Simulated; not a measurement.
# Nd4Sn4Mg4, LDA: a self-consistent calculation at fixed positions

Program: an electronic-structure code (development build), plane waves with its own PAW datasets. The cell is a known structure type with other elements put in, at an estimated volume. It was generated, and needn't be a real material.

## Input

Lengths are in Å, energies in eV and positions fractional. Keys for the starting density, mixing and convergence are left out.

```yaml
crystal:
  lattice:
    - [8.067705, 0.0, 0.0]
    - [0.0, 4.841381, 0.0]
    - [0.0, 0.0, 8.73179]
  atoms:
    - { symbol: Nd, position: [0.01061, 0.25, 0.69129] }
    - { symbol: Nd, position: [0.48939, 0.75, 0.19129] }
    - { symbol: Nd, position: [0.51061, 0.25, 0.80871] }
    - { symbol: Nd, position: [0.98939, 0.75, 0.30871] }
    - { symbol: Sn, position: [0.27654, 0.25, 0.39392] }
    - { symbol: Sn, position: [0.22346, 0.75, 0.89392] }
    - { symbol: Sn, position: [0.77654, 0.25, 0.10608] }
    - { symbol: Sn, position: [0.72346, 0.75, 0.60608] }
    - { symbol: Mg, position: [0.15234, 0.25, 0.06949] }
    - { symbol: Mg, position: [0.34766, 0.75, 0.56949] }
    - { symbol: Mg, position: [0.65234, 0.25, 0.43051] }
    - { symbol: Mg, position: [0.84766, 0.75, 0.93051] }
kpoints:
  mp_grid: { grid: [3, 4, 2], shift: [0.0, 0.0, 0.5] }
magnetization:
  spin_polarized: false
scf:
  occupations: { method: cold, width: 0.1417 }
  lower_state_search: "off"
hamiltonian:
  pseudopotentials: { kind: paw }
  xc: lda
basis:
  ecutwfc: 420
```

## Result

- Free energy: -59698.6502 eV per cell, -4974.8875 eV per atom (its zero depends on the PAW datasets)
- Energy extrapolated to zero smearing: -59698.3846 eV per cell
- Valence electrons: 152
- k-points at the start of the run: 6
- Spin: not polarised

Electrons near each atom are the smooth valence density's integral over a sphere (radii in Å: Nd 1.40, Sn 1.40, Mg 1.40). The spheres may overlap, only waves up to 11 Å⁻¹ are summed, and the values aren't ionic charges.

| Atom | Electrons |
|---|---|
| Nd 1 | 11.47 |
| Nd 2 | 11.47 |
| Nd 3 | 11.47 |
| Nd 4 | 11.47 |
| Sn 5 | 12.36 |
| Sn 6 | 12.36 |
| Sn 7 | 12.36 |
| Sn 8 | 12.36 |
| Mg 9 | 8.92 |
| Mg 10 | 8.92 |
| Mg 11 | 8.92 |
| Mg 12 | 8.92 |

Long-wave Fourier components of the smooth valence density, as the integral over the cell of the density times exp(-iG·r), in electrons:

| h k l | d, Å | Re | Im |
|---|---|---|---|
| 1 0 1 | 5.926 | 8.72 | 0.00 |
| 1 0 -1 | 5.926 | 8.72 | 0.00 |
| 0 0 2 | 4.366 | 3.26 | 0.00 |
| 0 1 1 | 4.234 | -5.41 | 0.00 |
| 0 1 -1 | 4.234 | 5.41 | 0.00 |
| 2 0 0 | 4.034 | -14.3 | 0.00 |
| 1 0 2 | 3.840 | 16.8 | 0.00 |
| 1 0 -2 | 3.840 | -16.8 | 0.00 |
| 1 1 1 | 3.749 | 7.94 | 0.00 |
| 1 1 -1 | 3.749 | 7.94 | 0.00 |
| 1 -1 1 | 3.749 | -7.94 | 0.00 |
| 1 -1 -1 | 3.749 | -7.94 | 0.00 |
| 2 0 1 | 3.662 | -0.43 | 0.00 |
| 2 0 -1 | 3.662 | 0.43 | 0.00 |

This state isn't known to be the ground state. Spin polarisation was switched off, and a magnetic state may lie much lower.
